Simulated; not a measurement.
# NdCsO2, r2SCAN with spin-orbit coupling: a self-consistent calculation at fixed positions

Program: an electronic-structure code (development build), plane waves with its own PAW datasets. The cell is a known structure type with other elements put in, at an estimated volume. It was generated, and needn't be a real material.

## Input

Lengths are in Å, energies in eV and positions fractional. Keys for the starting density, mixing and convergence are left out.

```yaml
crystal:
  lattice:
    - [1.833512, 3.175735, 0.0]
    - [-1.833512, 3.175735, 0.0]
    - [0.0, -2.117157, 6.578739]
  atoms:
    - { symbol: Nd, position: [0.5, 0.5, 0.5], spin: 3, spin_axis: [0.39802, 0.11596, -0.91002] }
    - { symbol: Cs, position: [0.0, 0.0, 0.0] }
    - { symbol: O, position: [0.22, 0.22, 0.66] }
    - { symbol: O, position: [0.78, 0.78, 0.34] }
kpoints:
  mp_grid: { grid: [6, 6, 3], shift: [0.0, 0.0, 0.5] }
magnetization:
  noncollinear: true
  spin_orbit: true
scf:
  occupations: { method: fermi_dirac, width: 0.0222 }
hamiltonian:
  pseudopotentials: { kind: paw_fr }
  xc: r2scan
basis:
  ecutwfc: 500
```

## Result

- Free energy: -14145.4120 eV per cell, -3536.3530 eV per atom (its zero depends on the PAW datasets)
- Energy extrapolated to zero smearing: -14145.4120 eV per cell
- Valence electrons: 35
- k-points at the start of the run: 56
- Spin: spinor wavefunctions
- Total spin moment of the cell: about (1.2, 0.3, -2.7) μB

Electrons near each atom are the smooth valence density's integral over a sphere (radii in Å: Nd 1.40, Cs 1.40, O 0.95). The spheres may overlap, only waves up to 11 Å⁻¹ are summed, and the values aren't ionic charges. The spin moments are the program's own, under a smooth weight round each atom that overlaps its neighbours', so an atom can show some of a neighbour's spin and they needn't add up to the total.

| Atom | Electrons | Spin moment (x, y, z), μB |
|---|---|---|
| Nd 1 | 11.63 | 1.12, 0.33, -2.57 |
| Cs 2 | 6.74 | 0.00, 0.00, 0.00 |
| O 3 | 5.69 | 0.01, 0.00, -0.02 |
| O 4 | 5.69 | 0.01, 0.00, -0.02 |

Long-wave Fourier components of the smooth valence density, as the integral over the cell of the density times exp(-iG·r), in electrons:

| h k l | d, Å | Re | Im |
|---|---|---|---|
| 0 0 1 | 6.579 | -11.0 | 0.00 |
| 0 0 2 | 3.289 | 6.67 | 0.00 |
| 0 1 0 | 3.135 | -1.88 | 0.00 |
| 1 0 0 | 3.135 | -1.88 | 0.00 |
| 1 1 -1 | 3.135 | -1.88 | 0.00 |
| 0 1 -1 | 3.023 | 1.02 | 0.00 |
| 1 0 -1 | 3.023 | 1.02 | 0.00 |
| 1 1 0 | 3.023 | 1.02 | 0.00 |
| 0 1 1 | 2.670 | 14.2 | 0.00 |
| 1 0 1 | 2.670 | 14.2 | 0.00 |
| 1 1 -2 | 2.670 | 14.2 | 0.00 |
| 0 1 -2 | 2.474 | 3.09 | 0.00 |
| 1 0 -2 | 2.474 | 3.09 | 0.00 |
| 1 1 1 | 2.474 | 3.09 | 0.00 |

This state isn't known to be the ground state. An open f shell has many self-consistent states, and a run often ends in a higher one.
